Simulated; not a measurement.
# Ag3Tb3Ge3, PBE: a self-consistent calculation at fixed positions

Program: an electronic-structure code (development build), plane waves with its own PAW datasets. The cell is disordered. It was generated, and needn't be a real material.

## Input

Lengths are in Å, energies in eV and positions fractional. Keys for the starting density, mixing and convergence are left out.

```yaml
crystal:
  lattice:
    - [5.758155, 0.365465, 0.021334]
    - [-0.441225, 6.149824, 0.357779]
    - [0.506643, 0.201588, 5.611288]
  atoms:
    - { symbol: Ag, position: [0.663134, 0.106564, 0.124937] }
    - { symbol: Tb, position: [0.051043, 0.497241, 0.495193] }
    - { symbol: Tb, position: [0.47456, 0.776543, 0.778546] }
    - { symbol: Tb, position: [0.172623, 0.187289, 0.978449] }
    - { symbol: Ge, position: [0.851372, 0.07891, 0.65129] }
    - { symbol: Ge, position: [0.549997, 0.346379, 0.643784] }
    - { symbol: Ge, position: [0.316504, 0.104735, 0.447239] }
    - { symbol: Ag, position: [0.960836, 0.750637, 0.924922] }
    - { symbol: Ag, position: [0.624488, 0.528571, 0.218074] }
kpoints:
  mp_grid: { grid: [3, 3, 3], shift: [0.0, 0.5, 0.5] }
magnetization:
  spin_polarized: false
scf:
  occupations: { method: fermi_dirac }
  lower_state_search: "off"
hamiltonian:
  pseudopotentials: { kind: paw }
  xc: pbe
basis:
  ecutwfc: 420
```

## Result

- Free energy: -65473.6988 eV per cell, -7274.8554 eV per atom (its zero depends on the PAW datasets)
- Energy extrapolated to zero smearing: -65472.4918 eV per cell
- Valence electrons: 156
- k-points at the start of the run: 14
- Spin: not polarised

Electrons near each atom are the smooth valence density's integral over a sphere (radii in Å: Ag 1.40, Tb 1.40, Ge 1.40). The spheres may overlap, only waves up to 11 Å⁻¹ are summed, and the values aren't ionic charges.

| Atom | Electrons |
|---|---|
| Ag 1 | 18.14 |
| Tb 2 | 16.93 |
| Tb 3 | 16.97 |
| Tb 4 | 16.99 |
| Ge 5 | 13.13 |
| Ge 6 | 13.23 |
| Ge 7 | 13.13 |
| Ag 8 | 18.20 |
| Ag 9 | 18.12 |

Long-wave Fourier components of the smooth valence density, as its integral over the cell times exp(-iG·r), in electrons:

| h k l | d, Å | Re | Im |
|---|---|---|---|
| 0 1 0 | 6.152 | 3.16 | -13.8 |
| 1 0 0 | 5.743 | -6.91 | 10.9 |
| 0 0 1 | 5.590 | 6.24 | 12.7 |
| 0 1 1 | 4.331 | 1.82 | 22.7 |
| 1 -1 0 | 4.233 | 5.88 | -9.13 |
| 1 0 1 | 4.215 | 11.4 | 16.6 |
| 1 1 0 | 4.164 | -6.69 | 2.54 |
| 0 1 -1 | 3.967 | 28.0 | 2.75 |
| 1 0 -1 | 3.825 | -4.91 | 0.51 |
| 1 1 1 | 3.568 | -1.51 | 7.85 |
| 1 -1 1 | 3.392 | 0.98 | -0.99 |
| 1 -1 -1 | 3.357 | 28.6 | -1.62 |
| 1 1 -1 | 3.149 | 5.51 | -4.02 |
| 0 2 0 | 3.076 | -1.16 | -29.4 |

This state isn't known to be the ground state.
